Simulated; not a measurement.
# Sr4Cr2F6, PBE +U: a self-consistent calculation at fixed positions

Program: an electronic-structure code (development build), plane waves with its own PAW datasets. The cell is a known structure type with other elements put in, at an estimated volume. It was generated, and needn't be a real material.

## Input

Lengths are in Å, energies in eV and positions fractional. Keys for the starting density, mixing and convergence are left out.

```yaml
crystal:
  lattice:
    - [0.0, 3.65437885, 0.0]
    - [8.18729375, 0.0, 0.0]
    - [2.04682344, 1.82718943, -6.61995193]
  atoms:
    - { symbol: Sr, position: [0.355, 0.1775, 0.29] }
    - { symbol: Sr, position: [0.355, 0.6775, 0.29] }
    - { symbol: Sr, position: [0.645, 0.3225, 0.71] }
    - { symbol: Sr, position: [0.645, 0.8225, 0.71] }
    - { symbol: Cr, position: [0.0, 0.0, 0.0], spin: 3.0 }
    - { symbol: Cr, position: [0.0, 0.5, 0.0], spin: 3.0 }
    - { symbol: F, position: [0.0, 0.25, 0.0] }
    - { symbol: F, position: [0.0, 0.75, 0.0] }
    - { symbol: F, position: [0.16, 0.08, 0.68] }
    - { symbol: F, position: [0.16, 0.58, 0.68] }
    - { symbol: F, position: [0.84, 0.42, 0.32] }
    - { symbol: F, position: [0.84, 0.92, 0.32] }
kpoints:
  mp_grid: { grid: [5, 3, 3], shift: [0.0, 0.5, 0.0] }
magnetization:
  spin_polarized: true
scf:
  occupations: { method: fermi_dirac }
hamiltonian:
  pseudopotentials: { kind: paw }
  xc: pbe
  hubbard:
    projectors: all-electron-ortho-atomic
    sites:
      - { species: Cr, l: d, u_eff: 6.34 }
      - { species: F, l: p, u_eff: 0.0 }
    v: [{ species: [Cr, F], l: [d, p], v: 0.66, r_cut: 2.456 }]
basis:
  ecutwfc: 420
```

## Result

- Free energy: -25785.7299 eV per cell, -2148.8108 eV per atom (its zero depends on the PAW datasets)
- Energy extrapolated to zero smearing: -25785.6612 eV per cell
- Valence electrons: 110
- k-points at the start of the run: 23
- Spin: collinear
- Total spin moment of the cell: about 9.4 μB

Electrons near each atom are the smooth valence density's integral over a sphere (radii in Å: Sr 1.40, Cr 1.40, F 0.96). The spheres may overlap, only waves up to 11 Å⁻¹ are summed, and the values aren't ionic charges. The spin moments are the program's own, from other spheres that don't overlap.

| Atom | Electrons | Spin moment, μB |
|---|---|---|
| Sr 1 | 8.08 | 0.01 |
| Sr 2 | 8.08 | 0.01 |
| Sr 3 | 8.08 | 0.01 |
| Sr 4 | 8.08 | 0.01 |
| Cr 5 | 13.46 | 3.48 |
| Cr 6 | 13.46 | 3.48 |
| F 7 | 6.77 | 0.03 |
| F 8 | 6.77 | 0.03 |
| F 9 | 6.71 | 0.02 |
| F 10 | 6.71 | 0.02 |
| F 11 | 6.71 | 0.02 |
| F 12 | 6.71 | 0.02 |

Long-wave Fourier components of the smooth valence density, as its integral over the cell times exp(-iG·r), in electrons:

| h k l | d, Å | Re | Im |
|---|---|---|---|
| 0 0 1 | 6.620 | 19.6 | 0.00 |
| 0 2 1 | 3.911 | 8.40 | 0.00 |
| 0 2 0 | 3.911 | 8.40 | 0.00 |
| 1 0 0 | 3.523 | 31.2 | 0.00 |
| 1 0 1 | 3.523 | 31.2 | 0.00 |
| 0 0 2 | 3.310 | -0.80 | 0.00 |
| 0 2 2 | 3.001 | 3.57 | 0.00 |
| 0 2 -1 | 3.001 | 3.57 | 0.00 |
| 1 0 2 | 2.815 | 23.3 | 0.00 |
| 1 0 -1 | 2.815 | 23.3 | 0.00 |
| 1 -2 0 | 2.726 | 44.5 | 0.00 |
| 1 2 1 | 2.726 | 44.5 | 0.00 |
| 1 -2 -1 | 2.521 | -5.29 | 0.00 |
| 1 2 2 | 2.521 | -5.29 | 0.00 |

This state isn't known to be the ground state.
